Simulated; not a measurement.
# Se4Si2, PBE: a self-consistent calculation at fixed positions

Program: an electronic-structure code (development build), plane waves with its own PAW datasets. The cell is strained, with displaced atoms. It was generated, and needn't be a real material.

## Input

Lengths are in Å, energies in eV and positions fractional. Keys for the starting density, mixing and convergence are left out.

```yaml
crystal:
  lattice:
    - [0.012177, 5.674506, -0.005721]
    - [5.792086, 0.012748, 0.029664]
    - [2.878125, 2.848474, -4.887888]
  atoms:
    - { symbol: Se, position: [0.191473, 0.112021, 0.007604] }
    - { symbol: Se, position: [0.80447, 0.873174, 0.994231] }
    - { symbol: Se, position: [0.285042, 0.61397, 0.012435] }
    - { symbol: Se, position: [0.696638, 0.382281, 0.005555] }
    - { symbol: Si, position: [0.247155, 0.247511, 0.503765] }
    - { symbol: Si, position: [0.742512, 0.748596, 0.508607] }
kpoints:
  mp_grid: { grid: [4, 4, 4], shift: [0.0, 0.0, 0.0] }
magnetization:
  spin_polarized: false
scf:
  occupations: { method: fermi_dirac }
  lower_state_search: "off"
hamiltonian:
  pseudopotentials: { kind: paw }
  xc: pbe
basis:
  ecutwfc: 420
```

## Result

- Free energy: -23143.8551 eV per cell, -3857.3092 eV per atom (its zero depends on the PAW datasets)
- Energy extrapolated to zero smearing: -23143.7748 eV per cell
- Valence electrons: 72
- k-points at the start of the run: 36
- Spin: not polarised

Electrons near each atom are the smooth valence density's integral over a sphere (radii in Å: Se 1.40, Si 1.40). The spheres may overlap, only waves up to 11 Å⁻¹ are summed, and the values aren't ionic charges.

| Atom | Electrons |
|---|---|
| Se 1 | 14.78 |
| Se 2 | 14.78 |
| Se 3 | 14.78 |
| Se 4 | 14.78 |
| Si 5 | 2.73 |
| Si 6 | 2.69 |

Long-wave Fourier components of the smooth valence density, as its integral over the cell times exp(-iG·r), in electrons:

| h k l | d, Å | Re | Im |
|---|---|---|---|
| 0 1 0 | 5.008 | -0.42 | 0.68 |
| 0 1 1 | 4.964 | -0.89 | 1.67 |
| 1 0 1 | 4.915 | 0.35 | 0.05 |
| 1 0 0 | 4.906 | 1.92 | -0.32 |
| 0 0 1 | 4.900 | 49.4 | -1.50 |
| 1 1 1 | 4.062 | 14.6 | -0.28 |
| 1 -1 0 | 4.045 | 15.2 | -1.19 |
| 1 1 0 | 3.136 | 8.00 | 0.69 |
| 1 -1 1 | 3.132 | 7.98 | -0.64 |
| 1 1 2 | 3.119 | 6.81 | -1.26 |
| 1 -1 -1 | 3.106 | 8.01 | -1.72 |
| 0 2 1 | 2.896 | 4.36 | -0.04 |
| 0 1 -1 | 2.857 | 0.00 | -0.25 |
| 2 0 1 | 2.837 | -32.2 | -1.30 |

This state isn't known to be the ground state.
